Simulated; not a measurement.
# Lu2Au4, a composed functional: a self-consistent calculation at fixed positions

Program: an electronic-structure code (development build), plane waves with its own PAW datasets. The cell is a known structure type with other elements put in, at an estimated volume, with no exact symmetry. It was generated, and needn't be a real material.

## Input

Lengths are in Å, energies in eV and positions fractional. Keys for the starting density, mixing and convergence are left out.

```yaml
crystal:
  lattice:
    - [-0.04203489, 3.80613061, 3.87269868]
    - [3.84588332, -0.04136213, 3.87202592]
    - [3.84027833, 3.79985286, -0.03575614]
  atoms:
    - { symbol: Lu, position: [0.012966, 0.982114, 0.989882] }
    - { symbol: Lu, position: [0.26229, 0.244453, 0.248763] }
    - { symbol: Au, position: [0.612159, 0.637964, 0.642829] }
    - { symbol: Au, position: [0.118068, 0.625787, 0.622585] }
    - { symbol: Au, position: [0.634334, 0.616728, 0.131815] }
    - { symbol: Au, position: [0.633457, 0.120218, 0.618203] }
kpoints:
  mp_grid: { grid: [4, 4, 4], shift: [0.5, 0.0, 0.5] }
magnetization:
  spin_polarized: false
scf:
  occupations: { method: gaussian, width: 0.024 }
  lower_state_search: "off"
hamiltonian:
  pseudopotentials: { kind: paw }
  xc: { exchange: pbe, correlation: pbe }
basis:
  ecutwfc: 420
```

## Result

- Free energy: -82064.6905 eV per cell, -13677.4484 eV per atom (its zero depends on the PAW datasets)
- Energy extrapolated to zero smearing: -82064.6890 eV per cell
- Valence electrons: 126
- k-points at the start of the run: 32
- Spin: not polarised

Electrons near each atom are the smooth valence density's integral over a sphere (radii in Å: Lu 1.40, Au 1.40). The spheres may overlap, only waves up to 11 Å⁻¹ are summed, and the values aren't ionic charges.

| Atom | Electrons |
|---|---|
| Lu 1 | 22.84 |
| Lu 2 | 22.82 |
| Au 3 | 18.09 |
| Au 4 | 18.06 |
| Au 5 | 18.06 |
| Au 6 | 18.07 |

Long-wave Fourier components of the smooth valence density, as its integral over the cell times exp(-iG·r), in electrons:

| h k l | d, Å | Re | Im |
|---|---|---|---|
| 1 0 0 | 4.475 | -1.64 | -0.04 |
| 0 1 0 | 4.474 | 0.47 | 3.81 |
| 0 0 1 | 4.465 | -0.54 | 2.19 |
| 1 1 1 | 4.410 | 1.23 | -0.36 |
| 1 1 0 | 3.890 | -0.30 | 1.42 |
| 0 1 1 | 3.864 | -3.99 | 2.82 |
| 1 0 1 | 3.823 | 0.07 | 0.92 |
| 1 0 -1 | 2.754 | 32.0 | -2.81 |
| 0 1 -1 | 2.739 | 32.3 | 0.47 |
| 1 -1 0 | 2.735 | 31.7 | -4.00 |
| 1 2 1 | 2.728 | 32.1 | 5.41 |
| 2 1 1 | 2.714 | 32.0 | -3.81 |
| 1 1 2 | 2.701 | 32.0 | 6.83 |
| 1 1 -1 | 2.350 | 25.7 | -28.4 |

This state isn't known to be the ground state.
